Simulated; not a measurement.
# MnAuSb, a composed functional: a self-consistent calculation at fixed positions

Program: an electronic-structure code (development build), plane waves with its own PAW datasets. The cell matches entry 1510238 of the Crystallography Open Database, at 0.997 times its volume per atom.

## Input

Lengths are in Å, energies in eV and positions fractional. Keys for the starting density, mixing and convergence are left out.

```yaml
crystal:
  lattice:
    - [0.0, 3.18403883, 3.18403883]
    - [3.18403883, 0.0, 3.18403883]
    - [3.18403883, 3.18403883, 0.0]
  atoms:
    - { symbol: Mn, position: [0.5, 0.5, 0.5] }
    - { symbol: Au, position: [0.25, 0.25, 0.25] }
    - { symbol: Sb, position: [0.0, 0.0, 0.0] }
kpoints:
  mp_grid: { grid: [5, 5, 5], shift: [0.0, 0.0, 0.0] }
magnetization:
  spin_polarized: false
scf:
  occupations: { method: fermi_dirac }
  lower_state_search: "off"
hamiltonian:
  pseudopotentials: { kind: paw }
  xc: { exchange: { b88: 0.27, slater: 0.73 }, correlation: pbe }
basis:
  ecutwfc: 420
```

## Result

- Free energy: -23060.9275 eV per cell, -7686.9758 eV per atom (its zero depends on the PAW datasets)
- Energy extrapolated to zero smearing: -23060.7653 eV per cell
- Valence electrons: 49
- k-points at the start of the run: 10
- Spin: not polarised

Electrons near each atom are the smooth valence density's integral over a sphere (radii in Å: Mn 1.40, Au 1.40, Sb 1.40). The spheres may overlap, only waves up to 11 Å⁻¹ are summed, and the values aren't ionic charges.

| Atom | Electrons |
|---|---|
| Mn 1 | 14.11 |
| Au 2 | 17.99 |
| Sb 3 | 13.06 |

Long-wave Fourier components of the smooth valence density, as its integral over the cell times exp(-iG·r), in electrons:

| h k l | d, Å | Re | Im |
|---|---|---|---|
| 0 0 1 | 3.677 | -1.32 | -13.6 |
| 0 1 0 | 3.677 | -1.32 | -13.6 |
| 1 0 0 | 3.677 | -1.32 | -13.6 |
| 1 1 1 | 3.677 | -1.32 | 13.6 |
| 0 1 1 | 3.184 | 7.69 | 0.00 |
| 1 0 1 | 3.184 | 7.69 | 0.00 |
| 1 1 0 | 3.184 | 7.69 | 0.00 |
| 0 1 -1 | 2.252 | 23.5 | 0.00 |
| 1 0 -1 | 2.252 | 23.5 | 0.00 |
| 1 1 2 | 2.252 | 23.5 | 0.00 |
| 1 2 1 | 2.252 | 23.5 | 0.00 |
| 1 -1 0 | 2.252 | 23.5 | 0.00 |
| 2 1 1 | 2.252 | 23.5 | 0.00 |
| 0 1 2 | 1.920 | -1.65 | 6.43 |

This state isn't known to be the ground state.
